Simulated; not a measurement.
# TlS2C, r2SCAN: a self-consistent calculation at fixed positions

Program: an electronic-structure code (development build), plane waves with its own PAW datasets. The cell is a known structure type with other elements put in, then strained and with its atoms displaced. It was generated, and needn't be a real material.

## Input

Lengths are in Å, energies in eV and positions fractional. Keys for the starting density, mixing and convergence are left out.

```yaml
crystal:
  lattice:
    - [3.347629, -0.059222, -0.033633]
    - [-1.725102, 2.926565, -0.093607]
    - [-1.760369, 0.731935, 6.744377]
  atoms:
    - { symbol: Tl, position: [0.199541, 0.794738, 0.516952] }
    - { symbol: S, position: [0.462123, 0.685072, 0.168936] }
    - { symbol: C, position: [0.974645, 0.915952, 0.004896] }
    - { symbol: S, position: [0.615315, 0.415337, 0.801339] }
kpoints:
  mp_grid: { grid: [6, 6, 3], shift: [0.5, 0.0, 0.5] }
magnetization:
  spin_polarized: false
scf:
  occupations: { method: fermi_dirac, width: 0.1205 }
  lower_state_search: "off"
hamiltonian:
  pseudopotentials: { kind: paw }
  xc: r2scan
basis:
  ecutwfc: 500
```

## Result

- Free energy: -13517.2616 eV per cell, -3379.3154 eV per atom (its zero depends on the PAW datasets)
- Energy extrapolated to zero smearing: -13517.2122 eV per cell
- Valence electrons: 29
- k-points at the start of the run: 54
- Spin: not polarised

Electrons near each atom are the smooth valence density's integral over a sphere (radii in Å: Tl 1.40, S 1.32, C 1.06). The spheres may overlap, only waves up to 11 Å⁻¹ are summed, and the values aren't ionic charges.

| Atom | Electrons |
|---|---|
| Tl 1 | 11.35 |
| S 2 | 5.26 |
| C 3 | 3.36 |
| S 4 | 5.34 |

Long-wave Fourier components of the smooth valence density, as its integral over the cell times exp(-iG·r), in electrons:

| h k l | d, Å | Re | Im |
|---|---|---|---|
| 0 0 1 | 6.748 | -3.54 | 1.49 |
| 0 0 2 | 3.374 | 5.83 | -2.48 |
| 1 -1 -1 | 2.904 | 3.25 | 3.74 |
| 0 1 0 | 2.892 | 0.65 | 8.29 |
| 1 -1 0 | 2.840 | -2.29 | -4.29 |
| 1 0 0 | 2.800 | 0.10 | -4.85 |
| 1 0 -1 | 2.785 | -0.33 | 6.00 |
| 0 1 1 | 2.723 | 1.09 | -5.45 |
| 0 1 -1 | 2.597 | -2.80 | -3.40 |
| 1 -1 -2 | 2.522 | -5.31 | -4.23 |
| 1 0 1 | 2.425 | -1.95 | 5.75 |
| 1 -1 1 | 2.403 | 9.15 | 2.40 |
| 1 0 -2 | 2.396 | 6.86 | -5.45 |
| 0 1 2 | 2.270 | 6.17 | 4.61 |

This state isn't known to be the ground state.
